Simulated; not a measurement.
# RuV2Se4, PBE with spin-orbit coupling: a self-consistent calculation at fixed positions

Program: an electronic-structure code (development build), plane waves with its own PAW datasets. The cell is a known structure type with other elements put in, at an estimated volume. It was generated, and needn't be a real material.

## Input

Lengths are in Å, energies in eV and positions fractional. Keys for the starting density, mixing and convergence are left out.

```yaml
crystal:
  lattice:
    - [0.0, 3.466823, 0.0]
    - [3.097648, -1.733412, 0.0]
    - [0.304963, 0.0, -11.646227]
  atoms:
    - { symbol: Ru, position: [0.0, 0.0, 0.0] }
    - { symbol: V, position: [0.9543, 0.9086, 0.7408] }
    - { symbol: V, position: [0.0457, 0.0914, 0.2592] }
    - { symbol: Se, position: [0.3355, 0.671, 0.6375] }
    - { symbol: Se, position: [0.6645, 0.329, 0.3625] }
    - { symbol: Se, position: [0.338, 0.676, 0.1108] }
    - { symbol: Se, position: [0.662, 0.324, 0.8892] }
kpoints:
  mp_grid: { grid: [6, 6, 2], shift: [0.0, 0.0, 0.0] }
magnetization:
  noncollinear: true
  spin_orbit: true
scf:
  occupations: { method: fermi_dirac, width: 0.0267 }
hamiltonian:
  pseudopotentials: { kind: paw_fr }
  xc: pbe
basis:
  ecutwfc: 420
```

## Result

- Free energy: -33583.4086 eV per cell, -4797.6298 eV per atom (its zero depends on the PAW datasets)
- Energy extrapolated to zero smearing: -33583.4002 eV per cell
- Valence electrons: 106
- k-points at the start of the run: 26
- Spin: spinor wavefunctions, with every site's spin moment under 0.01 μB

Electrons near each atom are the smooth valence density's integral over a sphere (radii in Å: Ru 1.40, V 1.40, Se 1.40). The spheres may overlap, only waves up to 11 Å⁻¹ are summed, and the values aren't ionic charges.

| Atom | Electrons |
|---|---|
| Ru 1 | 15.72 |
| V 2 | 12.52 |
| V 3 | 12.52 |
| Se 4 | 15.33 |
| Se 5 | 15.33 |
| Se 6 | 15.52 |
| Se 7 | 15.52 |

Long-wave Fourier components of the smooth valence density, as its integral over the cell times exp(-iG·r), in electrons:

| h k l | d, Å | Re | Im |
|---|---|---|---|
| 0 0 1 | 11.646 | 17.6 | 0.00 |
| 0 0 2 | 5.823 | -7.99 | 0.00 |
| 0 0 3 | 3.882 | 24.1 | 0.00 |
| 0 1 0 | 3.097 | 3.73 | 0.00 |
| 1 -1 0 | 3.025 | 3.17 | 0.00 |
| 1 0 0 | 3.025 | 3.17 | 0.00 |
| 0 1 1 | 3.012 | -3.17 | 0.00 |
| 0 1 -1 | 2.973 | 19.3 | 0.00 |
| 1 0 1 | 2.937 | 4.75 | 0.00 |
| 1 -1 -1 | 2.937 | 4.75 | 0.00 |
| 1 -1 1 | 2.919 | 9.38 | 0.00 |
| 1 0 -1 | 2.919 | 9.38 | 0.00 |
| 0 0 4 | 2.912 | -14.9 | 0.00 |
| 0 1 2 | 2.764 | 32.9 | 0.00 |

A later search on this cell and these settings reached a state 30 meV per atom lower, so the state above isn't the ground state.
